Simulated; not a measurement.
# F2LiCr, PBE with spin-orbit coupling: a self-consistent calculation at fixed positions

Program: an electronic-structure code (development build), plane waves with its own PAW datasets. The cell is a known structure type with other elements put in, at an estimated volume. It was generated, and needn't be a real material.

## Input

Lengths are in Å, energies in eV and positions fractional. Keys for the starting density, mixing and convergence are left out.

```yaml
crystal:
  lattice:
    - [3.028278, 0.0, 0.0]
    - [-1.514139, 2.622566, 0.0]
    - [0.0, -1.748374, 5.02142]
  atoms:
    - { symbol: F, position: [0.2416, 0.4832, 0.7248] }
    - { symbol: F, position: [0.7584, 0.5168, 0.2752] }
    - { symbol: Li, position: [0.0, 0.0, 0.0] }
    - { symbol: Cr, position: [0.5, 0.0, 0.5], spin: 3, spin_axis: [-0.93674, -0.30836, -0.16565] }
kpoints:
  mp_grid: { grid: [7, 7, 4], shift: [0.0, 0.5, 0.5] }
magnetization:
  noncollinear: true
  spin_orbit: true
scf:
  occupations: { method: fermi_dirac }
hamiltonian:
  pseudopotentials: { kind: paw_fr }
  xc: pbe
basis:
  ecutwfc: 420
```

## Result

- Free energy: -5198.9508 eV per cell, -1299.7377 eV per atom (its zero depends on the PAW datasets)
- Energy extrapolated to zero smearing: -5198.9183 eV per cell
- Valence electrons: 31
- k-points at the start of the run: 98
- Spin: spinor wavefunctions
- Total spin moment of the cell: about (-4.5, -1.5, -0.8) μB

Electrons near each atom are the smooth valence density's integral over a sphere (radii in Å: F 0.96, Li 1.40, Cr 1.40). The spheres may overlap, only waves up to 11 Å⁻¹ are summed, and the values aren't ionic charges. The spin moments are the program's own, under a smooth weight round each atom that overlaps its neighbours', so an atom can show some of a neighbour's spin and they needn't add up to the total.

| Atom | Electrons | Spin moment (x, y, z), μB |
|---|---|---|
| F 1 | 6.78 | -0.54, -0.18, -0.10 |
| F 2 | 6.78 | -0.54, -0.18, -0.10 |
| Li 3 | 2.84 | -0.10, -0.03, -0.02 |
| Cr 4 | 13.70 | -3.54, -1.16, -0.62 |

Long-wave Fourier components of the smooth valence density, as its integral over the cell times exp(-iG·r), in electrons:

| h k l | d, Å | Re | Im |
|---|---|---|---|
| 0 0 1 | 5.021 | -11.6 | 0.00 |
| 1 0 0 | 2.584 | -6.40 | 0.00 |
| 1 -1 0 | 2.584 | -6.40 | 0.00 |
| 0 1 -1 | 2.584 | -6.40 | 0.00 |
| 0 0 2 | 2.511 | 0.79 | 0.00 |
| 0 1 0 | 2.477 | 0.38 | 0.00 |
| 1 0 -1 | 2.477 | 0.38 | 0.00 |
| 1 -1 1 | 2.477 | 0.38 | 0.00 |
| 1 0 1 | 2.152 | 17.3 | 0.00 |
| 1 -1 -1 | 2.152 | 17.3 | 0.00 |
| 0 1 -2 | 2.152 | 17.3 | 0.00 |
| 0 1 1 | 1.978 | -3.24 | 0.00 |
| 1 0 -2 | 1.978 | -3.24 | 0.00 |
| 1 -1 2 | 1.978 | -3.24 | 0.00 |

This state isn't known to be the ground state.
